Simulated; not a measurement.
# ThPd2Ge2, PBE0: a self-consistent calculation at fixed positions

Program: an electronic-structure code (development build), plane waves with its own PAW datasets. The cell is strained, with displaced atoms. It was generated, and needn't be a real material.

## Input

Lengths are in Å, energies in eV and positions fractional. Keys for the starting density, mixing and convergence are left out.

```yaml
crystal:
  lattice:
    - [-0.025824, 4.294436, 0.000232]
    - [4.369678, -0.025824, -0.041664]
    - [2.220935, 2.134033, -5.020465]
  atoms:
    - { symbol: Th, position: [0.015829, 0.979919, 0.053216] }
    - { symbol: Pd, position: [0.745708, 0.248718, 0.509748], spin: 1.0 }
    - { symbol: Pd, position: [0.346347, 0.79573, 0.45091], spin: 1.0 }
    - { symbol: Ge, position: [0.451565, 0.335, 0.252886] }
    - { symbol: Ge, position: [0.604196, 0.629743, 0.741953] }
kpoints:
  mp_grid: { grid: [3, 3, 2], shift: [0, 0, 0] }
magnetization:
  spin_polarized: true
scf:
  occupations: { method: methfessel_paxton, width: 0.1387 }
hamiltonian:
  pseudopotentials: { kind: paw }
  xc: pbe0
basis:
  ecutwfc: 420
```

## Result

The hybrid ran on the mesh above. Its free energy and density were then corrected to a 5×5×4 mesh, by adding the change that a PBE run showed between the two meshes.

- Free energy: -35776.3134 eV per cell, -7155.2627 eV per atom (its zero depends on the PAW datasets)
- Valence electrons: 76
- k-points at the start of the run: 10
- Spin: collinear
- Total spin moment of the cell: about -0.1 μB

Electrons near each atom are the smooth valence density's integral over a sphere (radii in Å: Th 1.40, Pd 1.40, Ge 1.40). The spheres may overlap, only waves up to 11 Å⁻¹ are summed, and the values aren't ionic charges. The spin moments are the program's own, from other spheres that don't overlap.

| Atom | Electrons | Spin moment, μB |
|---|---|---|
| Th 1 | 8.44 | -0.01 |
| Pd 2 | 17.70 | -0.01 |
| Pd 3 | 17.87 | -0.01 |
| Ge 4 | 13.71 | 0.00 |
| Ge 5 | 13.31 | -0.01 |

Long-wave Fourier components of the smooth valence density, as its integral over the cell times exp(-iG·r), in electrons:

| h k l | d, Å | Re | Im |
|---|---|---|---|
| 0 0 1 | 4.999 | -23.4 | -6.26 |
| 0 1 1 | 4.032 | -10.3 | -3.49 |
| 0 1 0 | 3.975 | -3.28 | -1.31 |
| 1 0 1 | 3.946 | -0.49 | -1.60 |
| 1 0 0 | 3.946 | -21.8 | 5.34 |
| 1 -1 0 | 3.081 | -2.54 | -2.38 |
| 1 1 1 | 3.044 | 0.97 | 4.80 |
| 0 1 2 | 2.675 | 9.44 | -0.32 |
| 1 -1 -1 | 2.639 | 28.3 | -7.09 |
| 1 0 2 | 2.633 | 19.3 | -4.31 |
| 1 0 -1 | 2.633 | 20.4 | -5.07 |
| 0 1 -1 | 2.625 | 10.3 | 4.41 |
| 1 1 2 | 2.616 | 18.2 | -5.21 |
| 1 -1 1 | 2.607 | 15.0 | 0.28 |

This state isn't known to be the ground state.
